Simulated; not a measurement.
# Cu2Ni4Te8, PBE: a self-consistent calculation at fixed positions

Program: an electronic-structure code (development build), plane waves with its own PAW datasets. The cell is a known structure type with other elements put in, then strained and with its atoms displaced. It was generated, and needn't be a real material.

## Input

Lengths are in Å, energies in eV and positions fractional. Keys for the starting density, mixing and convergence are left out.

```yaml
crystal:
  lattice:
    - [-3.991424, 4.11585, 5.208545]
    - [4.154382, -3.985264, 5.23385]
    - [3.93156, 3.9254, -5.106471]
  atoms:
    - { symbol: Cu, position: [0.107704, 0.862876, 0.248678] }
    - { symbol: Cu, position: [0.855351, 0.101289, 0.732878] }
    - { symbol: Ni, position: [0.988303, 0.488387, 0.505802] }
    - { symbol: Ni, position: [0.508426, 0.526942, 0.495306] }
    - { symbol: Ni, position: [0.492301, 0.501905, 0.992714] }
    - { symbol: Ni, position: [0.518563, 0.038595, 0.016529] }
    - { symbol: Te, position: [0.731567, 0.251996, 0.478455] }
    - { symbol: Te, position: [0.254889, 0.281448, 0.559384] }
    - { symbol: Te, position: [0.279114, 0.237938, 0.032165] }
    - { symbol: Te, position: [0.225866, 0.718244, 0.956657] }
    - { symbol: Te, position: [0.27808, 0.776327, 0.52599] }
    - { symbol: Te, position: [0.758195, 0.283988, 0.015447] }
    - { symbol: Te, position: [0.719193, 0.757116, 0.950787] }
    - { symbol: Te, position: [0.747337, 0.723288, 0.443532] }
kpoints:
  mp_grid: { grid: [3, 3, 3], shift: [0.0, 0.5, 0.5] }
magnetization:
  spin_polarized: false
scf:
  occupations: { method: fermi_dirac }
  lower_state_search: "off"
hamiltonian:
  pseudopotentials: { kind: paw }
  xc: pbe
basis:
  ecutwfc: 420
```

## Result

- Free energy: -92449.6802 eV per cell, -6603.5486 eV per atom (its zero depends on the PAW datasets)
- Energy extrapolated to zero smearing: -92449.5045 eV per cell
- Valence electrons: 238
- k-points at the start of the run: 14
- Spin: not polarised

Electrons near each atom are the smooth valence density's integral over a sphere (radii in Å: Cu 1.40, Ni 1.38, Te 1.40). The spheres may overlap, only waves up to 11 Å⁻¹ are summed, and the values aren't ionic charges.

| Atom | Electrons |
|---|---|
| Cu 1 | 18.64 |
| Cu 2 | 18.61 |
| Ni 3 | 17.60 |
| Ni 4 | 17.50 |
| Ni 5 | 17.62 |
| Ni 6 | 17.58 |
| Te 7 | 14.12 |
| Te 8 | 14.05 |
| Te 9 | 14.07 |
| Te 10 | 14.04 |
| Te 11 | 14.06 |
| Te 12 | 14.10 |
| Te 13 | 14.07 |
| Te 14 | 14.14 |

Long-wave Fourier components of the smooth valence density, as its integral over the cell times exp(-iG·r), in electrons:

| h k l | d, Å | Re | Im |
|---|---|---|---|
| 0 1 0 | 6.490 | -15.0 | 0.66 |
| 1 0 0 | 6.449 | -15.8 | 6.39 |
| 1 0 -1 | 6.294 | -19.3 | -1.66 |
| 0 1 -1 | 6.291 | 12.6 | -4.62 |
| 1 -1 0 | 5.744 | 0.12 | -2.32 |
| 0 0 1 | 5.656 | -1.23 | 3.35 |
| 1 1 -1 | 5.218 | 0.47 | 13.0 |
| 1 -1 -1 | 4.041 | 36.6 | -5.25 |
| 1 -1 1 | 4.019 | -34.8 | -4.86 |
| 1 1 0 | 3.914 | 30.8 | 5.92 |
| 0 2 -1 | 3.870 | -29.4 | -10.8 |
| 2 0 -1 | 3.854 | 30.5 | 3.19 |
| 1 1 -2 | 3.761 | -27.3 | -12.6 |
| 1 -2 0 | 3.449 | -41.9 | -9.09 |

This state isn't known to be the ground state.
